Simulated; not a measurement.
# Y, r2SCAN: a self-consistent calculation at fixed positions

Program: an electronic-structure code (development build), plane waves with its own PAW datasets. The system is an isolated atom, molecule or cluster in a periodic box.

## Input

Lengths are in Å, energies in eV and positions fractional. Keys for the starting density, mixing and convergence are left out.

```yaml
crystal:
  lattice:
    - [8.373616, 0.0, 0.0]
    - [0.0, 10.557694, 0.0]
    - [0.0, 0.0, 9.188874]
  atoms:
    - { symbol: "Y", position: [0.870734, 0.722253, 0.190659] }
kpoints:
  mp_grid: { grid: [1, 1, 1], shift: [0.0, 0.0, 0.0] }
magnetization:
  spin_polarized: false
scf:
  occupations: { method: fermi_dirac }
  lower_state_search: "off"
hamiltonian:
  pseudopotentials: { kind: paw }
  xc: r2scan
basis:
  ecutwfc: 500
```

## Result

- Free energy: -3855.1694 eV per cell, -3855.1694 eV per atom (its zero depends on the PAW datasets)
- Energy extrapolated to zero smearing: -3855.0465 eV per cell
- Valence electrons: 11
- k-points at the start of the run: 1
- Spin: not polarised

Electrons near each atom are the smooth valence density's integral over a sphere (radii in Å: Y 1.40). The spheres may overlap, only waves up to 11 Å⁻¹ are summed, and the values aren't ionic charges.

| Atom | Electrons |
|---|---|
| Y 1 | 8.65 |

Long-wave Fourier components of the smooth valence density, as its integral over the cell times exp(-iG·r), in electrons:

| h k l | d, Å | Re | Im |
|---|---|---|---|
| 0 1 0 | 10.558 | -1.74 | 9.89 |
| 0 0 1 | 9.189 | 3.55 | -9.09 |
| 1 0 0 | 8.374 | 6.54 | 6.91 |
| 0 1 1 | 6.931 | 7.70 | 4.69 |
| 0 1 -1 | 6.931 | -8.84 | 1.78 |
| 1 1 0 | 6.561 | -7.35 | 4.86 |
| 1 -1 0 | 6.561 | 5.25 | -7.08 |
| 1 0 1 | 6.189 | 7.96 | -3.23 |
| 1 0 -1 | 6.189 | -3.66 | 7.78 |
| 1 1 1 | 5.339 | 1.68 | 7.85 |
| 1 1 -1 | 5.339 | -6.56 | -4.62 |
| 1 -1 1 | 5.339 | -4.26 | -6.80 |
| 1 -1 -1 | 5.339 | 7.75 | 2.10 |
| 0 2 0 | 5.279 | -7.58 | -2.76 |

This state isn't known to be the ground state.
